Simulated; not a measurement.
# Nb, r2SCAN: a self-consistent calculation at fixed positions

Program: an electronic-structure code (development build), plane waves with its own PAW datasets. The system is an isolated atom, molecule or cluster in a periodic box.

## Input

Lengths are in Å, energies in eV and positions fractional. Keys for the starting density, mixing and convergence are left out.

```yaml
crystal:
  lattice:
    - [9.205863, 0.0, 0.0]
    - [0.0, 9.205863, 0.0]
    - [0.0, 0.0, 9.205863]
  atoms:
    - { symbol: Nb, position: [0.5, 0.5, 0.5], spin: 5.0 }
kpoints:
  mp_grid: { grid: [1, 1, 1], shift: [0.0, 0.0, 0.0] }
magnetization:
  spin_polarized: true
scf:
  occupations: { method: gaussian, width: 0.1954 }
hamiltonian:
  pseudopotentials: { kind: paw }
  xc: r2scan
basis:
  ecutwfc: 500
```

## Result

- Free energy: -4557.2191 eV per cell, -4557.2191 eV per atom (its zero depends on the PAW datasets)
- Energy extrapolated to zero smearing: -4557.2124 eV per cell
- Valence electrons: 13
- k-points at the start of the run: 1 (the crystal's symmetry wasn't imposed)
- Spin: collinear
- Total spin moment of the cell: about 5.0 μB

Electrons near each atom are the smooth valence density's integral over a sphere (radii in Å: Nb 1.40). The spheres may overlap, only waves up to 11 Å⁻¹ are summed, and the values aren't ionic charges. The spin moments are the program's own, from other spheres that don't overlap.

| Atom | Electrons | Spin moment, μB |
|---|---|---|
| Nb 1 | 11.10 | 4.99 |

Long-wave Fourier components of the smooth valence density, as its integral over the cell times exp(-iG·r), in electrons:

| h k l | d, Å | Re | Im |
|---|---|---|---|
| 0 0 1 | 9.206 | -11.9 | 0.00 |
| 0 1 0 | 9.206 | -11.9 | 0.00 |
| 1 0 0 | 9.206 | -11.9 | 0.00 |
| 0 1 1 | 6.510 | 11.1 | 0.00 |
| 0 1 -1 | 6.510 | 11.0 | 0.00 |
| 1 0 1 | 6.510 | 11.1 | 0.00 |
| 1 0 -1 | 6.510 | 11.0 | 0.00 |
| 1 1 0 | 6.510 | 11.1 | 0.00 |
| 1 -1 0 | 6.510 | 11.0 | 0.00 |
| 1 1 1 | 5.315 | -10.4 | 0.00 |
| 1 1 -1 | 5.315 | -10.2 | 0.00 |
| 1 -1 1 | 5.315 | -10.2 | 0.00 |
| 1 -1 -1 | 5.315 | -10.2 | 0.00 |
| 0 0 2 | 4.603 | 9.60 | 0.00 |

This state isn't known to be the ground state.
